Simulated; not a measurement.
# F2S2Er2, PBE: a self-consistent calculation at fixed positions

Program: an electronic-structure code (development build), plane waves with its own PAW datasets. The cell is a slab in vacuum. It was generated, and needn't be a real material.

## Input

Lengths are in Å, energies in eV and positions fractional. Keys for the starting density, mixing and convergence are left out.

```yaml
crystal:
  lattice:
    - [3.770388, 0.0, 0.0]
    - [-0.065154, 7.838174, 0.0]
    - [0.0, 0.0, 12.983592]
  atoms:
    - { symbol: F, position: [0.721473, 0.924375, 0.092898] }
    - { symbol: F, position: [0.263115, 0.787728, 0.223779] }
    - { symbol: S, position: [0.249285, 0.647462, 0.022245] }
    - { symbol: S, position: [0.829612, 0.284435, 0.087994] }
    - { symbol: Er, position: [0.260114, 0.051894, 0.156401] }
    - { symbol: Er, position: [0.741456, 0.598483, 0.158624] }
kpoints:
  mp_grid: { grid: [5, 3, 1], shift: [0.0, 0.5, 0.0] }
magnetization:
  spin_polarized: false
scf:
  occupations: { method: fermi_dirac }
  lower_state_search: "off"
hamiltonian:
  pseudopotentials: { kind: paw }
  xc: pbe
basis:
  ecutwfc: 420
```

## Result

- Free energy: -27599.5260 eV per cell, -4599.9210 eV per atom (its zero depends on the PAW datasets)
- Energy extrapolated to zero smearing: -27598.9285 eV per cell
- Valence electrons: 70
- k-points at the start of the run: 8
- Spin: not polarised

Electrons near each atom are the smooth valence density's integral over a sphere (radii in Å: F 0.96, S 1.32, Er 1.40). The spheres may overlap, only waves up to 11 Å⁻¹ are summed, and the values aren't ionic charges.

| Atom | Electrons |
|---|---|
| F 1 | 6.70 |
| F 2 | 6.70 |
| S 3 | 5.17 |
| S 4 | 5.27 |
| Er 5 | 20.00 |
| Er 6 | 19.99 |

Long-wave Fourier components of the smooth valence density, as the integral over the cell of the density times exp(-iG·r), in electrons:

| h k l | d, Å | Re | Im |
|---|---|---|---|
| 0 0 1 | 12.984 | 41.2 | -49.9 |
| 0 1 0 | 7.838 | 5.83 | 14.1 |
| 0 1 1 | 6.710 | 13.2 | 0.22 |
| 0 1 -1 | 6.710 | -7.64 | 12.0 |
| 0 0 2 | 6.492 | -11.9 | -50.4 |
| 0 1 2 | 5.000 | 3.10 | -11.9 |
| 0 1 -2 | 5.000 | -8.77 | 1.10 |
| 0 0 3 | 4.328 | -35.4 | -12.6 |
| 0 2 0 | 3.919 | 12.1 | -20.1 |
| 0 1 3 | 3.789 | -10.0 | -7.70 |
| 0 1 -3 | 3.789 | -1.20 | -1.19 |
| 1 0 0 | 3.770 | -1.70 | -0.42 |
| 0 2 1 | 3.752 | -7.06 | -21.5 |
| 0 2 -1 | 3.752 | 23.8 | -1.70 |

This state isn't known to be the ground state. Spin polarisation was switched off, and a magnetic state may lie much lower.
